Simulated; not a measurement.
# Mn2Cl4, a composed functional: a self-consistent calculation at fixed positions

Program: an electronic-structure code (development build), plane waves with its own PAW datasets. The cell is a known structure type with other elements put in, at an estimated volume. It was generated, and needn't be a real material.

## Input

Lengths are in Å, energies in eV and positions fractional. Keys for the starting density, mixing and convergence are left out.

```yaml
crystal:
  lattice:
    - [5.984775, 0.0, 0.0]
    - [0.0, 5.984775, 0.0]
    - [0.0, 0.0, 4.06472]
  atoms:
    - { symbol: Mn, position: [0.0, 0.0, 0.0] }
    - { symbol: Mn, position: [0.5, 0.5, 0.5] }
    - { symbol: Cl, position: [0.305, 0.305, 0.0] }
    - { symbol: Cl, position: [0.195, 0.805, 0.5] }
    - { symbol: Cl, position: [0.695, 0.695, 0.0] }
    - { symbol: Cl, position: [0.805, 0.195, 0.5] }
kpoints:
  mp_grid: { grid: [2, 2, 3], shift: [0, 0, 0] }
magnetization:
  spin_polarized: false
scf:
  occupations: { method: fermi_dirac }
hamiltonian:
  pseudopotentials: { kind: paw }
  xc: { preset: r2scan0, exx: 0.365 }
basis:
  ecutwfc: 500
```

## Result

The hybrid ran on the mesh above. Its free energy and density were then corrected to a 3×3×5 mesh, by adding the change that an r2SCAN run showed between the two meshes.

- Free energy: -12135.8248 eV per cell, -2022.6375 eV per atom (its zero depends on the PAW datasets)
- Valence electrons: 58
- k-points at the start of the run: 6
- Spin: not polarised

Electrons near each atom are the smooth valence density's integral over a sphere (radii in Å: Mn 1.40, Cl 1.28). The spheres may overlap, only waves up to 11 Å⁻¹ are summed, and the values aren't ionic charges.

| Atom | Electrons |
|---|---|
| Mn 1 | 13.73 |
| Mn 2 | 13.73 |
| Cl 3 | 6.22 |
| Cl 4 | 6.22 |
| Cl 5 | 6.22 |
| Cl 6 | 6.22 |

Long-wave Fourier components of the smooth valence density, as its integral over the cell times exp(-iG·r), in electrons:

| h k l | d, Å | Re | Im |
|---|---|---|---|
| 1 1 0 | 4.232 | 26.1 | 0.00 |
| 1 -1 0 | 4.232 | 26.1 | 0.00 |
| 0 1 1 | 3.362 | 16.3 | 0.00 |
| 0 1 -1 | 3.362 | 16.3 | 0.00 |
| 1 0 1 | 3.362 | 16.3 | 0.00 |
| 1 0 -1 | 3.362 | 16.3 | 0.00 |
| 0 2 0 | 2.992 | 9.89 | 0.00 |
| 2 0 0 | 2.992 | 9.89 | 0.00 |
| 1 1 1 | 2.932 | -11.9 | 0.00 |
| 1 1 -1 | 2.932 | -11.9 | 0.00 |
| 1 -1 1 | 2.932 | 11.9 | 0.00 |
| 1 -1 -1 | 2.932 | 11.9 | 0.00 |
| 1 2 0 | 2.676 | 7.00 | 0.00 |
| 1 -2 0 | 2.676 | -7.00 | 0.00 |

This state isn't known to be the ground state.
